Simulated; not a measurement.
# ScMn4Ge8, LDA: a self-consistent calculation at fixed positions

Program: an electronic-structure code (development build), plane waves with its own PAW datasets. The cell is disordered. It was generated, and needn't be a real material.

## Input

Lengths are in Å, energies in eV and positions fractional. Keys for the starting density, mixing and convergence are left out.

```yaml
crystal:
  lattice:
    - [6.432346, 0.681928, -0.038762]
    - [0.14035, 6.636181, -0.068402]
    - [-0.339683, -0.763889, 5.967363]
  atoms:
    - { symbol: Sc, position: [0.326085, 0.754901, 0.771831] }
    - { symbol: Mn, position: [0.258555, 0.321098, 0.919264] }
    - { symbol: Mn, position: [0.081401, 0.096464, 0.556492] }
    - { symbol: Mn, position: [0.968518, 0.69917, 0.448938] }
    - { symbol: Mn, position: [0.611223, 0.496727, 0.073843] }
    - { symbol: Ge, position: [0.970679, 0.331991, 0.23028] }
    - { symbol: Ge, position: [0.957649, 0.62129, 0.982719] }
    - { symbol: Ge, position: [0.686639, 0.195356, 0.441066] }
    - { symbol: Ge, position: [0.016811, 0.981341, 0.049786] }
    - { symbol: Ge, position: [0.707919, 0.534797, 0.657915] }
    - { symbol: Ge, position: [0.278305, 0.709855, 0.224585] }
    - { symbol: Ge, position: [0.585673, 0.838999, 0.439629] }
    - { symbol: Ge, position: [0.351347, 0.100076, 0.246817] }
kpoints:
  mp_grid: { grid: [3, 3, 3], shift: [0.0, 0.0, 0.0] }
magnetization:
  spin_polarized: false
scf:
  occupations: { method: methfessel_paxton, width: 0.0188 }
  lower_state_search: "off"
hamiltonian:
  pseudopotentials: { kind: paw }
  xc: lda
basis:
  ecutwfc: 420
```

## Result

- Free energy: -51169.2054 eV per cell, -3936.0927 eV per atom (its zero depends on the PAW datasets)
- Energy extrapolated to zero smearing: -51169.2053 eV per cell
- Valence electrons: 183
- k-points at the start of the run: 14
- Spin: not polarised

Electrons near each atom are the smooth valence density's integral over a sphere (radii in Å: Sc 1.40, Mn 1.40, Ge 1.40). The spheres may overlap, only waves up to 11 Å⁻¹ are summed, and the values aren't ionic charges.

| Atom | Electrons |
|---|---|
| Sc 1 | 9.51 |
| Mn 2 | 14.22 |
| Mn 3 | 14.25 |
| Mn 4 | 14.45 |
| Mn 5 | 14.33 |
| Ge 6 | 13.16 |
| Ge 7 | 13.22 |
| Ge 8 | 13.02 |
| Ge 9 | 13.07 |
| Ge 10 | 13.09 |
| Ge 11 | 13.23 |
| Ge 12 | 13.17 |
| Ge 13 | 13.13 |

Long-wave Fourier components of the smooth valence density, as its integral over the cell times exp(-iG·r), in electrons:

| h k l | d, Å | Re | Im |
|---|---|---|---|
| 0 1 0 | 6.529 | -9.58 | 7.66 |
| 1 0 0 | 6.405 | 18.2 | -5.20 |
| 0 0 1 | 5.957 | -2.35 | -28.3 |
| 1 1 0 | 4.867 | 2.29 | -23.8 |
| 0 1 -1 | 4.717 | -18.5 | 6.13 |
| 1 0 -1 | 4.497 | 9.00 | -20.9 |
| 1 -1 0 | 4.325 | 5.43 | -20.6 |
| 1 0 1 | 4.240 | 3.60 | -24.0 |
| 0 1 1 | 4.141 | -27.6 | -14.3 |
| 1 1 -1 | 4.062 | 2.79 | 4.90 |
| 1 -1 1 | 3.580 | 17.2 | 13.3 |
| 1 1 1 | 3.532 | 4.97 | 6.47 |
| 1 -1 -1 | 3.425 | 14.6 | -25.9 |
| 0 2 0 | 3.264 | -11.4 | -22.6 |

This state isn't known to be the ground state.
